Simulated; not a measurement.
# CsBi3, a composed functional: a self-consistent calculation at fixed positions

Program: an electronic-structure code (development build), plane waves with its own PAW datasets. The cell is a known structure type with other elements put in, at an estimated volume. It was generated, and needn't be a real material.

## Input

Lengths are in Å, energies in eV and positions fractional. Keys for the starting density, mixing and convergence are left out.

```yaml
crystal:
  lattice:
    - [5.259421, 0.0, 0.0]
    - [0.0, 5.259421, 0.0]
    - [0.0, 0.0, 5.259421]
  atoms:
    - { symbol: Cs, position: [0.0, 0.0, 0.0] }
    - { symbol: Bi, position: [0.0, 0.5, 0.5] }
    - { symbol: Bi, position: [0.5, 0.0, 0.5] }
    - { symbol: Bi, position: [0.5, 0.5, 0.0] }
kpoints:
  mp_grid: { grid: [2, 2, 2], shift: [0, 0, 0] }
magnetization:
  spin_polarized: false
scf:
  occupations: { method: fermi_dirac }
hamiltonian:
  pseudopotentials: { kind: paw }
  xc: { exchange: pbe, correlation: pbe, exx: { coeff: 0.228 } }
basis:
  ecutwfc: 420
```

## Result

The hybrid ran on the mesh above. Its free energy and density were then corrected to a 4×4×4 mesh, by adding the change that a PBE run showed between the two meshes.

- Free energy: -42865.0323 eV per cell, -10716.2581 eV per atom (its zero depends on the PAW datasets)
- Valence electrons: 54
- k-points at the start of the run: 4
- Spin: not polarised

Electrons near each atom are the smooth valence density's integral over a sphere (radii in Å: Cs 1.40, Bi 1.40). The spheres may overlap, only waves up to 11 Å⁻¹ are summed, and the values aren't ionic charges.

| Atom | Electrons |
|---|---|
| Cs 1 | 6.76 |
| Bi 2 | 12.69 |
| Bi 3 | 12.69 |
| Bi 4 | 12.69 |

Long-wave Fourier components of the smooth valence density, as its integral over the cell times exp(-iG·r), in electrons:

| h k l | d, Å | Re | Im |
|---|---|---|---|
| 0 0 1 | 5.259 | -5.70 | 0.00 |
| 0 1 0 | 5.259 | -5.70 | 0.00 |
| 1 0 0 | 5.259 | -5.70 | 0.00 |
| 0 1 1 | 3.719 | -5.40 | 0.00 |
| 0 1 -1 | 3.719 | -5.40 | 0.00 |
| 1 0 1 | 3.719 | -5.40 | 0.00 |
| 1 0 -1 | 3.719 | -5.40 | 0.00 |
| 1 1 0 | 3.719 | -5.40 | 0.00 |
| 1 -1 0 | 3.719 | -5.40 | 0.00 |
| 1 1 1 | 3.037 | 26.9 | 0.00 |
| 1 1 -1 | 3.037 | 26.9 | 0.00 |
| 1 -1 1 | 3.037 | 26.9 | 0.00 |
| 1 -1 -1 | 3.037 | 26.9 | 0.00 |
| 0 0 2 | 2.630 | 22.2 | 0.00 |

This state isn't known to be the ground state.
